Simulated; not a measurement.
# F6NiCr, r2SCAN: a self-consistent calculation at fixed positions

Program: an electronic-structure code (development build), plane waves with its own PAW datasets. The cell is a known structure type with other elements put in, at an estimated volume. It was generated, and needn't be a real material.

## Input

Lengths are in Å, energies in eV and positions fractional. Keys for the starting density, mixing and convergence are left out.

```yaml
crystal:
  lattice:
    - [2.84127364, 1.42296559, 4.03339113]
    - [-2.13924335, 4.32274033, 0.0]
    - [-2.3578659, 1.42296559, 4.03339113]
  atoms:
    - { symbol: F, position: [0.748, 0.247, 0.123] }
    - { symbol: F, position: [0.252, 0.753, 0.877] }
    - { symbol: F, position: [0.737, 0.61, 0.529] }
    - { symbol: F, position: [0.263, 0.39, 0.471] }
    - { symbol: Ni, position: [0.5, 0.5, 0.0] }
    - { symbol: Cr, position: [0.0, 0.0, 0.0] }
    - { symbol: F, position: [0.25, 0.133, 0.114] }
    - { symbol: F, position: [0.75, 0.867, 0.886] }
kpoints:
  mp_grid: { grid: [4, 5, 5], shift: [0.5, 0.0, 0.0] }
magnetization:
  spin_polarized: false
scf:
  occupations: { method: gaussian, width: 0.06 }
  lower_state_search: "off"
hamiltonian:
  pseudopotentials: { kind: paw }
  xc: r2scan
basis:
  ecutwfc: 500
```

## Result

- Free energy: -14086.2226 eV per cell, -1760.7778 eV per atom (its zero depends on the PAW datasets)
- Energy extrapolated to zero smearing: -14086.2171 eV per cell
- Valence electrons: 74
- k-points at the start of the run: 50
- Spin: not polarised

Electrons near each atom are the smooth valence density's integral over a sphere (radii in Å: F 0.96, Ni 1.38, Cr 1.40). The spheres may overlap, only waves up to 11 Å⁻¹ are summed, and the values aren't ionic charges.

| Atom | Electrons |
|---|---|
| F 1 | 6.77 |
| F 2 | 6.77 |
| F 3 | 6.74 |
| F 4 | 6.74 |
| Ni 5 | 18.85 |
| Cr 6 | 14.37 |
| F 7 | 6.77 |
| F 8 | 6.77 |

Long-wave Fourier components of the smooth valence density, as the integral over the cell of the density times exp(-iG·r), in electrons:

| h k l | d, Å | Re | Im |
|---|---|---|---|
| 1 0 0 | 4.374 | -5.42 | 0.00 |
| 0 1 0 | 4.077 | -5.31 | 0.00 |
| 1 0 1 | 4.033 | -5.11 | 0.00 |
| 0 1 1 | 3.978 | -4.50 | 0.00 |
| 0 0 1 | 3.660 | 30.2 | 0.00 |
| 1 1 1 | 3.510 | 29.4 | 0.00 |
| 1 -1 0 | 3.507 | 29.3 | 0.00 |
| 1 1 0 | 2.639 | 17.8 | 0.00 |
| 1 -1 -1 | 2.584 | 15.3 | 0.00 |
| 2 0 1 | 2.558 | 15.7 | 0.00 |
| 1 -1 1 | 2.484 | 9.00 | 0.00 |
| 1 1 2 | 2.440 | 5.19 | 0.00 |
| 0 2 1 | 2.411 | 5.74 | 0.00 |
| 1 0 -1 | 2.280 | -2.09 | 0.00 |

This state isn't known to be the ground state. Spin polarisation was switched off, and a magnetic state may lie much lower.
